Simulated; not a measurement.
# OGaIn3, a composed functional: a self-consistent calculation at fixed positions

Program: an electronic-structure code (development build), plane waves with its own PAW datasets. The system is an isolated atom, molecule or cluster in a periodic box.

## Input

Lengths are in Å, energies in eV and positions fractional. Keys for the starting density, mixing and convergence are left out.

```yaml
crystal:
  lattice:
    - [12.505842, 0.0, 0.0]
    - [0.0, 12.505842, 0.0]
    - [0.0, 0.0, 12.505842]
  atoms:
    - { symbol: O, position: [0.5, 0.5, 0.5] }
    - { symbol: Ga, position: [0.5, 0.5, 0.655563516] }
    - { symbol: In, position: [0.500013048, 0.349329981, 0.418279325] }
    - { symbol: In, position: [0.369535322, 0.57532371, 0.418279325] }
    - { symbol: In, position: [0.630490774, 0.57532371, 0.418279325] }
kpoints:
  mp_grid: { grid: [1, 1, 1], shift: [0.0, 0.0, 0.0] }
magnetization:
  spin_polarized: false
scf:
  occupations: { method: gaussian, width: 0.0399 }
  lower_state_search: "off"
hamiltonian:
  pseudopotentials: { kind: paw }
  xc:
    exchange: { pbe: { weight: 1.0, kappa: 0.455, mu: 0.1595 } }
    correlation: pbe
basis:
  ecutwfc: 420
```

## Result

- Free energy: -20927.9740 eV per cell, -4185.5948 eV per atom (its zero depends on the PAW datasets)
- Energy extrapolated to zero smearing: -20927.9486 eV per cell
- Valence electrons: 58
- k-points at the start of the run: 1
- Spin: not polarised

Electrons near each atom are the smooth valence density's integral over a sphere (radii in Å: O 0.95, Ga 1.40, In 1.40). The spheres may overlap, only waves up to 11 Å⁻¹ are summed, and the values aren't ionic charges.

| Atom | Electrons |
|---|---|
| O 1 | 5.72 |
| Ga 2 | 11.80 |
| In 3 | 11.39 |
| In 4 | 11.39 |
| In 5 | 11.39 |

Long-wave Fourier components of the smooth valence density, as its integral over the cell times exp(-iG·r), in electrons:

| h k l | d, Å | Re | Im |
|---|---|---|---|
| 0 0 1 | 12.506 | -45.5 | -8.12 |
| 0 1 0 | 12.506 | -48.0 | 1.28 |
| 1 0 0 | 12.506 | -48.0 | 0.00 |
| 0 1 1 | 8.843 | 37.9 | 2.86 |
| 0 1 -1 | 8.843 | 36.7 | -5.01 |
| 1 0 1 | 8.843 | 37.3 | 3.93 |
| 1 0 -1 | 8.843 | 37.3 | -3.93 |
| 1 1 0 | 8.843 | 39.7 | 2.33 |
| 1 -1 0 | 8.843 | 39.7 | -2.33 |
| 1 1 1 | 7.220 | -29.4 | -2.40 |
| 1 1 -1 | 7.220 | -31.5 | -1.51 |
| 1 -1 1 | 7.220 | -31.5 | 1.52 |
| 1 -1 -1 | 7.220 | -29.4 | 2.41 |
| 0 0 2 | 6.253 | 18.5 | 17.9 |

This state isn't known to be the ground state.
